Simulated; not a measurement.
# Li4Cr2Ba2, r2SCAN: a self-consistent calculation at fixed positions

Program: an electronic-structure code (development build), plane waves with its own PAW datasets. The cell is a known structure type with other elements put in, at an estimated volume. It was generated, and needn't be a real material.

## Input

Lengths are in Å, energies in eV and positions fractional. Keys for the starting density, mixing and convergence are left out.

```yaml
crystal:
  lattice:
    - [4.63113572, 0.0, 0.0]
    - [0.0, 6.59497185, 0.0]
    - [0.0, 0.0, 6.1064553]
  atoms:
    - { symbol: Li, position: [0.0, 0.25, 0.598] }
    - { symbol: Li, position: [0.0, 0.75, 0.598] }
    - { symbol: Li, position: [0.5, 0.25, 0.402] }
    - { symbol: Li, position: [0.5, 0.75, 0.402] }
    - { symbol: Cr, position: [0.0, 0.5, 0.302], spin: 3.0 }
    - { symbol: Cr, position: [0.5, 0.0, 0.698], spin: -3.0 }
    - { symbol: Ba, position: [0.0, 0.0, 0.098] }
    - { symbol: Ba, position: [0.5, 0.5, 0.902] }
kpoints:
  mp_grid: { grid: [4, 3, 3], shift: [0.0, 0.0, 0.0] }
magnetization:
  spin_polarized: true
scf:
  occupations: { method: cold, width: 0.1014 }
hamiltonian:
  pseudopotentials: { kind: paw }
  xc: r2scan
basis:
  ecutwfc: 500
```

## Result

- Free energy: -19511.1227 eV per cell, -2438.8903 eV per atom (its zero depends on the PAW datasets)
- Energy extrapolated to zero smearing: -19511.1221 eV per cell
- Valence electrons: 60
- k-points at the start of the run: 12
- Spin: collinear
- Total spin moment of the cell: about -0.4 μB

Electrons near each atom are the smooth valence density's integral over a sphere (radii in Å: Li 1.40, Cr 1.40, Ba 1.40). The spheres may overlap, only waves up to 11 Å⁻¹ are summed, and the values aren't ionic charges. The spin moments are the program's own, from other spheres that don't overlap.

| Atom | Electrons | Spin moment, μB |
|---|---|---|
| Li 1 | 2.80 | 0.02 |
| Li 2 | 2.80 | 0.02 |
| Li 3 | 2.80 | -0.03 |
| Li 4 | 2.80 | -0.03 |
| Cr 5 | 12.98 | 3.80 |
| Cr 6 | 12.98 | -3.83 |
| Ba 7 | 7.40 | -0.01 |
| Ba 8 | 7.40 | -0.06 |

Long-wave Fourier components of the smooth valence density, as its integral over the cell times exp(-iG·r), in electrons:

| h k l | d, Å | Re | Im |
|---|---|---|---|
| 0 0 1 | 6.106 | -4.49 | 0.01 |
| 1 0 0 | 4.631 | 0.03 | 0.00 |
| 0 1 1 | 4.481 | -0.02 | 15.1 |
| 0 1 -1 | 4.481 | -0.02 | -15.1 |
| 1 1 0 | 3.790 | -11.7 | 0.00 |
| 1 -1 0 | 3.790 | -11.7 | 0.00 |
| 1 0 1 | 3.690 | 0.02 | -20.6 |
| 1 0 -1 | 3.690 | 0.02 | 20.6 |
| 0 2 0 | 3.297 | 20.3 | 0.00 |
| 1 1 1 | 3.220 | 12.5 | -0.01 |
| 1 1 -1 | 3.220 | 12.5 | 0.01 |
| 1 -1 1 | 3.220 | 12.5 | -0.01 |
| 1 -1 -1 | 3.220 | 12.5 | 0.01 |
| 0 0 2 | 3.053 | -10.1 | 0.03 |

This state isn't known to be the ground state.
